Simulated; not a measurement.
# Eu6P3, r2SCAN +U: a self-consistent calculation at fixed positions

Program: an electronic-structure code (development build), plane waves with its own PAW datasets. The cell is a known structure type with other elements put in, at an estimated volume. It was generated, and needn't be a real material.

## Input

Lengths are in Å, energies in eV and positions fractional. Keys for the starting density, mixing and convergence are left out.

```yaml
crystal:
  lattice:
    - [7.54543895, 0.0, 0.0]
    - [-3.77271897, 6.53454484, 0.0]
    - [0.0, 0.0, 4.44651057]
  atoms:
    - { symbol: Eu, position: [0.255, 0.0, 0.0], spin: 7.0 }
    - { symbol: Eu, position: [0.745, 0.745, 0.0], spin: -7.0 }
    - { symbol: Eu, position: [0.0, 0.255, 0.0], spin: 7.0 }
    - { symbol: Eu, position: [0.596, 0.0, 0.5], spin: -7.0 }
    - { symbol: Eu, position: [0.404, 0.404, 0.5], spin: 7.0 }
    - { symbol: Eu, position: [0.0, 0.596, 0.5], spin: -7.0 }
    - { symbol: P, position: [0.33333, 0.66667, 0.0], spin: 0.0 }
    - { symbol: P, position: [0.66667, 0.33333, 0.0], spin: 0.0 }
    - { symbol: P, position: [0.0, 0.0, 0.5], spin: 0.0 }
kpoints:
  mp_grid: { grid: [3, 3, 4], shift: [0.0, 0.0, 0.0] }
magnetization:
  spin_polarized: true
scf:
  occupations: { method: fermi_dirac }
hamiltonian:
  pseudopotentials: { kind: paw }
  xc: r2scan
  hubbard:
    projectors: all-electron-ortho-atomic
    sites: [{ species: Eu, l: f, u_eff: 3.99 }]
basis:
  ecutwfc: 500
```

## Result

- Free energy: -54966.3209 eV per cell, -6107.3690 eV per atom (its zero depends on the PAW datasets)
- Energy extrapolated to zero smearing: -54966.2466 eV per cell
- Valence electrons: 117
- k-points at the start of the run: 12
- Spin: collinear
- Total spin moment of the cell: about -44.9 μB

Electrons near each atom are the smooth valence density's integral over a sphere (radii in Å: Eu 1.40, P 1.39). The spheres may overlap, only waves up to 11 Å⁻¹ are summed, and the values aren't ionic charges. The spin moments are the program's own, from other spheres that don't overlap.

| Atom | Electrons | Spin moment, μB |
|---|---|---|
| Eu 1 | 15.07 | -6.98 |
| Eu 2 | 15.07 | -6.98 |
| Eu 3 | 15.07 | -6.98 |
| Eu 4 | 14.94 | -7.07 |
| Eu 5 | 14.94 | -7.07 |
| Eu 6 | 14.94 | -7.07 |
| P 7 | 4.59 | 0.14 |
| P 8 | 4.59 | 0.14 |
| P 9 | 4.69 | 0.12 |

Long-wave Fourier components of the smooth valence density, as its integral over the cell times exp(-iG·r), in electrons:

| h k l | d, Å | Re | Im |
|---|---|---|---|
| 0 1 0 | 6.535 | 4.28 | 0.00 |
| 1 0 0 | 6.535 | 4.28 | 0.00 |
| 1 -1 0 | 6.535 | 4.28 | 0.00 |
| 0 0 1 | 4.447 | 3.33 | 0.00 |
| 1 1 0 | 3.773 | -18.9 | -0.01 |
| 1 -2 0 | 3.773 | -18.9 | -0.01 |
| 2 -1 0 | 3.773 | -18.9 | 0.01 |
| 0 1 1 | 3.676 | 12.7 | 0.00 |
| 0 1 -1 | 3.676 | 12.7 | 0.00 |
| 1 0 1 | 3.676 | 12.7 | 0.00 |
| 1 0 -1 | 3.676 | 12.7 | 0.00 |
| 1 -1 1 | 3.676 | 12.7 | 0.00 |
| 1 -1 -1 | 3.676 | 12.7 | 0.00 |
| 0 2 0 | 3.267 | 7.54 | 0.00 |

This state isn't known to be the ground state.
